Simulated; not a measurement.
# Y2F2O2, PBE: a self-consistent calculation at fixed positions

Program: an electronic-structure code (development build), plane waves with its own PAW datasets. The cell is disordered. It was generated, and needn't be a real material.

## Input

Lengths are in Å, energies in eV and positions fractional. Keys for the starting density, mixing and convergence are left out.

```yaml
crystal:
  lattice:
    - [4.068074, 0.74205, -0.338147]
    - [-0.002919, 4.420578, 0.540248]
    - [-0.710366, 0.332754, 5.052459]
  atoms:
    - { symbol: "Y", position: [0.528931, 0.958461, 0.131099] }
    - { symbol: "Y", position: [0.219097, 0.508455, 0.564344] }
    - { symbol: F, position: [0.682814, 0.391019, 0.337079] }
    - { symbol: F, position: [0.784466, 0.639766, 0.818146] }
    - { symbol: O, position: [0.919031, 0.057398, 0.550437] }
    - { symbol: O, position: [0.910888, 0.347293, 0.103203] }
kpoints:
  mp_grid: { grid: [5, 4, 4], shift: [0.0, 0.5, 0.5] }
magnetization:
  spin_polarized: false
scf:
  occupations: { method: fermi_dirac, width: 0.0867 }
  lower_state_search: "off"
hamiltonian:
  pseudopotentials: { kind: paw }
  xc: pbe
basis:
  ecutwfc: 420
```

## Result

- Free energy: -10443.5382 eV per cell, -1740.5897 eV per atom (its zero depends on the PAW datasets)
- Energy extrapolated to zero smearing: -10443.4874 eV per cell
- Valence electrons: 48
- k-points at the start of the run: 40
- Spin: not polarised

Electrons near each atom are the smooth valence density's integral over a sphere (radii in Å: Y 1.40, F 0.96, O 0.95). The spheres may overlap, only waves up to 11 Å⁻¹ are summed, and the values aren't ionic charges.

| Atom | Electrons |
|---|---|
| Y 1 | 8.76 |
| Y 2 | 8.80 |
| F 3 | 6.81 |
| F 4 | 6.68 |
| O 5 | 5.53 |
| O 6 | 5.51 |

Long-wave Fourier components of the smooth valence density, as its integral over the cell times exp(-iG·r), in electrons:

| h k l | d, Å | Re | Im |
|---|---|---|---|
| 0 0 1 | 4.874 | -3.44 | -3.80 |
| 0 1 0 | 4.277 | -6.92 | -3.05 |
| 1 0 0 | 3.968 | 2.41 | 11.1 |
| 0 1 1 | 3.651 | -3.94 | -0.38 |
| 1 0 -1 | 3.526 | -7.50 | -1.26 |
| 1 1 0 | 3.277 | -2.05 | -3.79 |
| 0 1 -1 | 2.905 | 10.1 | 4.76 |
| 1 0 1 | 2.765 | -0.63 | 10.0 |
| 1 1 -1 | 2.755 | -6.43 | -4.69 |
| 1 -1 -1 | 2.687 | -4.51 | -13.2 |
| 1 1 1 | 2.686 | -15.3 | -11.6 |
| 1 -1 0 | 2.642 | -4.12 | 2.14 |
| 0 0 2 | 2.437 | 1.09 | -5.04 |
| 0 1 2 | 2.360 | 0.28 | -9.25 |

This state isn't known to be the ground state.
